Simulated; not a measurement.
# Mg4Se4S, PBE: a self-consistent calculation at fixed positions

Program: an electronic-structure code (development build), plane waves with its own PAW datasets. The cell is a crystal's, with a point defect. It was generated, and needn't be a real material.

## Input

Lengths are in Å, energies in eV and positions fractional. Keys for the starting density, mixing and convergence are left out.

```yaml
crystal:
  lattice:
    - [-2.662293, 5.235509, 2.621339]
    - [2.949276, -2.632837, 5.559825]
    - [2.942581, 2.731547, 0.052703]
  atoms:
    - { symbol: Mg, position: [0.983828, 0.024575, 0.035269] }
    - { symbol: Mg, position: [0.027074, 0.508646, 0.561779] }
    - { symbol: Mg, position: [0.545192, 0.78623, 0.711312] }
    - { symbol: Mg, position: [0.485849, 0.232302, 0.293326] }
    - { symbol: Se, position: [0.245047, 0.391927, 0.816202] }
    - { symbol: Se, position: [0.269525, 0.853407, 0.437185] }
    - { symbol: Se, position: [0.750256, 0.1353, 0.623718] }
    - { symbol: Se, position: [0.75165, 0.603752, 0.031949] }
    - { symbol: S, position: [0.361827, 0.541488, 0.348001] }
kpoints:
  mp_grid: { grid: [3, 3, 5], shift: [0.5, 0.0, 0.5] }
magnetization:
  spin_polarized: true
scf:
  occupations: { method: fermi_dirac }
hamiltonian:
  pseudopotentials: { kind: paw }
  xc: pbe
total_charge: -1
basis:
  ecutwfc: 420
```

## Result

- Free energy: -30462.8054 eV per cell, -3384.7562 eV per atom (its zero depends on the PAW datasets)
- Energy extrapolated to zero smearing: -30462.7527 eV per cell
- Valence electrons: 111
- k-points at the start of the run: 23
- Spin: collinear, with every site's spin moment under 0.01 μB

Electrons near each atom are the smooth valence density's integral over a sphere (radii in Å: Mg 1.40, Se 1.40, S 1.32). The spheres may overlap, only waves up to 11 Å⁻¹ are summed, and the values aren't ionic charges.

| Atom | Electrons |
|---|---|
| Mg 1 | 8.91 |
| Mg 2 | 9.93 |
| Mg 3 | 9.30 |
| Mg 4 | 9.19 |
| Se 5 | 15.82 |
| Se 6 | 15.36 |
| Se 7 | 15.27 |
| Se 8 | 15.31 |
| S 9 | 6.33 |

Long-wave Fourier components of the smooth valence density, as its integral over the cell times exp(-iG·r), in electrons:

| h k l | d, Å | Re | Im |
|---|---|---|---|
| 0 1 0 | 6.691 | -6.53 | 0.60 |
| 1 0 0 | 6.112 | -4.09 | -2.65 |
| 1 -1 0 | 4.994 | -3.70 | 9.22 |
| 1 1 0 | 4.149 | 0.39 | 3.55 |
| 0 0 1 | 3.858 | -8.91 | 11.3 |
| 1 0 1 | 3.752 | 3.32 | 17.3 |
| 0 1 1 | 3.516 | -5.88 | -4.87 |
| 0 2 0 | 3.346 | 4.23 | -3.23 |
| 1 -1 1 | 3.279 | 8.18 | -7.96 |
| 1 1 1 | 3.266 | -14.6 | -17.8 |
| 1 -2 0 | 3.193 | -16.1 | 3.19 |
| 0 1 -1 | 3.192 | -13.2 | 4.84 |
| 2 0 0 | 3.056 | -17.6 | 1.41 |
| 2 -1 0 | 2.996 | 4.29 | 4.46 |

This state isn't known to be the ground state.
